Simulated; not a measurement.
# TiOW4C4, r2SCAN +U: a self-consistent calculation at fixed positions

Program: an electronic-structure code (development build), plane waves with its own PAW datasets. The cell is a stack of two films. It was generated, and needn't be a real material.

## Input

Lengths are in Å, energies in eV and positions fractional. Keys for the starting density, mixing and convergence are left out.

```yaml
crystal:
  lattice:
    - [2.956243, -0.033584, -0.050697]
    - [1.507205, -2.589909, -0.000782]
    - [-0.251001, -0.140444, 14.641958]
  atoms:
    - { symbol: Ti, position: [0.222699, 0.219481, 0.127959], spin: 1.0 }
    - { symbol: O, position: [0.543241, 0.579955, 0.047211] }
    - { symbol: W, position: [0.764559, 0.018569, 0.353161], spin: -1.0 }
    - { symbol: W, position: [0.742016, 0.036471, 0.536156], spin: -1.0 }
    - { symbol: W, position: [0.779739, 0.056738, 0.729756], spin: -1.0 }
    - { symbol: W, position: [0.710128, 0.112504, 0.920686], spin: -1.0 }
    - { symbol: C, position: [0.419015, 0.761234, 0.249212] }
    - { symbol: C, position: [0.412918, 0.723364, 0.438873] }
    - { symbol: C, position: [0.434897, 0.755572, 0.631572] }
    - { symbol: C, position: [0.430428, 0.814017, 0.828249] }
kpoints:
  mp_grid: { grid: [7, 7, 2], shift: [0.5, 0.0, 0.0] }
magnetization:
  spin_polarized: true
scf:
  occupations: { method: fermi_dirac }
  lower_state_search: "off"
hamiltonian:
  pseudopotentials: { kind: paw }
  xc: r2scan
  hubbard:
    projectors: all-electron-ortho-atomic
    sites:
      - { species: Ti, l: d, u_eff: 5.41 }
      - { species: W, l: d, u_eff: 3.5 }
basis:
  ecutwfc: 500
```

## Result

- Free energy: -45646.9145 eV per cell, -4564.6915 eV per atom (its zero depends on the PAW datasets)
- Energy extrapolated to zero smearing: -45646.8808 eV per cell
- Valence electrons: 90
- k-points at the start of the run: 50
- Spin: collinear
- Total spin moment of the cell: about -0.1 μB

Electrons near each atom are the smooth valence density's integral over a sphere (radii in Å: Ti 1.40, O 0.95, W 1.40, C 1.06). The spheres may overlap, only waves up to 11 Å⁻¹ are summed, and the values aren't ionic charges. The spin moments are the program's own, from other spheres that don't overlap.

| Atom | Electrons | Spin moment, μB |
|---|---|---|
| Ti 1 | 11.20 | 1.00 |
| O 2 | 5.81 | -0.05 |
| W 3 | 12.94 | -0.09 |
| W 4 | 12.92 | -0.01 |
| W 5 | 12.83 | -0.03 |
| W 6 | 12.66 | -0.46 |
| C 7 | 3.76 | -0.26 |
| C 8 | 4.22 | -0.01 |
| C 9 | 4.07 | 0.00 |
| C 10 | 4.12 | 0.07 |

Long-wave Fourier components of the smooth valence density, as its integral over the cell times exp(-iG·r), in electrons:

| h k l | d, Å | Re | Im |
|---|---|---|---|
| 0 0 1 | 14.633 | -1.89 | 2.98 |
| 0 0 2 | 7.317 | 3.40 | 1.73 |
| 0 0 3 | 4.878 | 0.53 | -4.91 |
| 0 0 4 | 3.658 | -5.51 | -2.34 |
| 0 0 5 | 2.927 | -12.8 | 16.3 |
| 1 1 0 | 2.588 | 7.78 | 10.1 |
| 0 1 0 | 2.572 | 20.4 | -4.72 |
| 1 1 -1 | 2.557 | 3.12 | -14.0 |
| 0 1 1 | 2.542 | -8.38 | -1.00 |
| 1 1 1 | 2.539 | -8.84 | -1.58 |
| 1 0 0 | 2.537 | -9.66 | 14.4 |
| 0 1 -1 | 2.525 | -7.29 | -11.1 |
| 1 0 -1 | 2.516 | 6.79 | -6.98 |
| 1 0 1 | 2.483 | -11.5 | -7.35 |

This state isn't known to be the ground state.
